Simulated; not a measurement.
# Cm2Si4, PBEsol: a self-consistent calculation at fixed positions

Program: an electronic-structure code (development build), plane waves with its own PAW datasets. The cell is a crystal's, with a point defect. It was generated, and needn't be a real material.

## Input

Lengths are in Å, energies in eV and positions fractional. Keys for the starting density, mixing and convergence are left out.

```yaml
crystal:
  lattice:
    - [-0.050534, 3.864582, 0.050661]
    - [3.918781, -0.050534, -0.055192]
    - [2.029661, 1.819329, -6.732446]
  atoms:
    - { symbol: Cm, position: [0.999901, 0.994534, 0.989261] }
    - { symbol: Si, position: [0.738789, 0.249246, 0.512447] }
    - { symbol: Si, position: [0.390571, 0.427864, 0.160175] }
    - { symbol: Si, position: [0.13974, 0.659754, 0.670973] }
    - { symbol: Cm, position: [0.31171, 0.836709, 0.329528] }
    - { symbol: Si, position: [0.581619, 0.593966, 0.840359] }
kpoints:
  mp_grid: { grid: [5, 5, 3], shift: [0.0, 0.0, 0.0] }
magnetization:
  spin_polarized: false
scf:
  occupations: { method: fermi_dirac, width: 0.0229 }
  lower_state_search: "off"
hamiltonian:
  pseudopotentials: { kind: paw }
  xc: pbesol
basis:
  ecutwfc: 420
```

## Result

- Free energy: -34464.2307 eV per cell, -5744.0384 eV per atom (its zero depends on the PAW datasets)
- Energy extrapolated to zero smearing: -34464.2086 eV per cell
- Valence electrons: 52
- k-points at the start of the run: 38
- Spin: not polarised

Electrons near each atom are the smooth valence density's integral over a sphere (radii in Å: Cm 1.40, Si 1.40). The spheres may overlap, only waves up to 11 Å⁻¹ are summed, and the values aren't ionic charges.

| Atom | Electrons |
|---|---|
| Cm 1 | 15.77 |
| Si 2 | 3.04 |
| Si 3 | 4.49 |
| Si 4 | 4.04 |
| Cm 5 | 16.40 |
| Si 6 | 3.93 |

Long-wave Fourier components of the smooth valence density, as its integral over the cell times exp(-iG·r), in electrons:

| h k l | d, Å | Re | Im |
|---|---|---|---|
| 0 0 1 | 6.726 | 6.85 | -9.77 |
| 0 1 1 | 3.789 | 13.8 | -8.67 |
| 1 0 0 | 3.738 | 5.32 | -11.0 |
| 0 1 0 | 3.733 | 13.7 | 10.5 |
| 1 0 1 | 3.688 | 1.53 | 9.59 |
| 0 0 2 | 3.363 | 4.27 | 9.05 |
| 0 1 2 | 2.991 | 0.69 | 0.40 |
| 1 0 -1 | 2.964 | 18.1 | -0.79 |
| 0 1 -1 | 2.910 | 0.92 | 1.10 |
| 1 0 2 | 2.890 | 16.9 | 3.75 |
| 1 -1 0 | 2.786 | 0.13 | -1.62 |
| 1 1 1 | 2.716 | 0.06 | -0.47 |
| 1 -1 -1 | 2.609 | 14.5 | -6.41 |
| 1 -1 1 | 2.540 | 12.1 | 7.25 |

This state isn't known to be the ground state.
